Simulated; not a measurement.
# Tb2B4Co6, PBEsol: a self-consistent calculation at fixed positions

Program: an electronic-structure code (development build), plane waves with its own PAW datasets. The cell is a slab in vacuum. It was generated, and needn't be a real material.

## Input

Lengths are in Å, energies in eV and positions fractional. Keys for the starting density, mixing and convergence are left out.

```yaml
crystal:
  lattice:
    - [2.930761, 0.0, 0.0]
    - [0.036966, -5.028033, 0.0]
    - [0.0, 0.0, 24.37132579]
  atoms:
    - { symbol: Tb, position: [0.016049, 0.928688, 0.34877052] }
    - { symbol: Tb, position: [0.983089, 0.413366, 0.52097654] }
    - { symbol: B, position: [0.961451, 0.43915, 0.41072096] }
    - { symbol: B, position: [0.953881, 0.946898, 0.58641916] }
    - { symbol: B, position: [0.882468, 0.9733, 0.47091197] }
    - { symbol: B, position: [0.953017, 0.487248, 0.65122948] }
    - { symbol: Co, position: [0.445711, 0.653757, 0.43104175] }
    - { symbol: Co, position: [0.506949, 0.242761, 0.618549] }
    - { symbol: Co, position: [0.496073, 0.174265, 0.43637422] }
    - { symbol: Co, position: [0.490325, 0.671807, 0.61855062] }
    - { symbol: Co, position: [0.469863, 0.45343, 0.36097496] }
    - { symbol: Co, position: [0.49371, 0.925103, 0.53058468] }
kpoints:
  mp_grid: { grid: [6, 4, 1], shift: [0.0, 0.5, 0.0] }
magnetization:
  spin_polarized: false
scf:
  occupations: { method: gaussian, width: 0.0128 }
  lower_state_search: "off"
hamiltonian:
  pseudopotentials: { kind: paw }
  xc: pbesol
efield:
  axis: 3
  dipole_correction: true
basis:
  ecutwfc: 420
```

## Result

- Free energy: -50829.8250 eV per cell, -4235.8187 eV per atom (its zero depends on the PAW datasets)
- Energy extrapolated to zero smearing: -50829.8193 eV per cell
- Valence electrons: 152
- k-points at the start of the run: 12
- Spin: not polarised

Electrons near each atom are the smooth valence density's integral over a sphere (radii in Å: Tb 1.40, B 1.15, Co 1.39). The spheres may overlap, only waves up to 11 Å⁻¹ are summed, and the values aren't ionic charges.

| Atom | Electrons |
|---|---|
| Tb 1 | 17.09 |
| Tb 2 | 17.14 |
| B 3 | 3.69 |
| B 4 | 2.95 |
| B 5 | 3.37 |
| B 6 | 2.94 |
| Co 7 | 17.87 |
| Co 8 | 17.09 |
| Co 9 | 17.76 |
| Co 10 | 17.44 |
| Co 11 | 17.61 |
| Co 12 | 17.45 |

Long-wave Fourier components of the smooth valence density, as its integral over the cell times exp(-iG·r), in electrons:

| h k l | d, Å | Re | Im |
|---|---|---|---|
| 0 0 1 | 24.371 | -123 | -11.5 |
| 0 0 2 | 12.186 | 53.7 | 12.5 |
| 0 0 3 | 8.124 | 11.5 | -3.45 |
| 0 0 4 | 6.093 | -39.3 | -5.48 |
| 0 1 0 | 5.028 | -8.54 | -1.55 |
| 0 1 1 | 4.924 | 8.70 | -0.31 |
| 0 1 -1 | 4.924 | 3.97 | 5.01 |
| 0 0 5 | 4.874 | 26.3 | 4.87 |
| 0 1 2 | 4.648 | -2.43 | -2.65 |
| 0 1 -2 | 4.648 | 1.49 | -4.81 |
| 0 1 3 | 4.275 | -8.02 | 8.14 |
| 0 1 -3 | 4.275 | -5.42 | -0.52 |
| 0 0 6 | 4.062 | 3.71 | 3.91 |
| 0 1 4 | 3.878 | 16.4 | -10.8 |

This state isn't known to be the ground state.
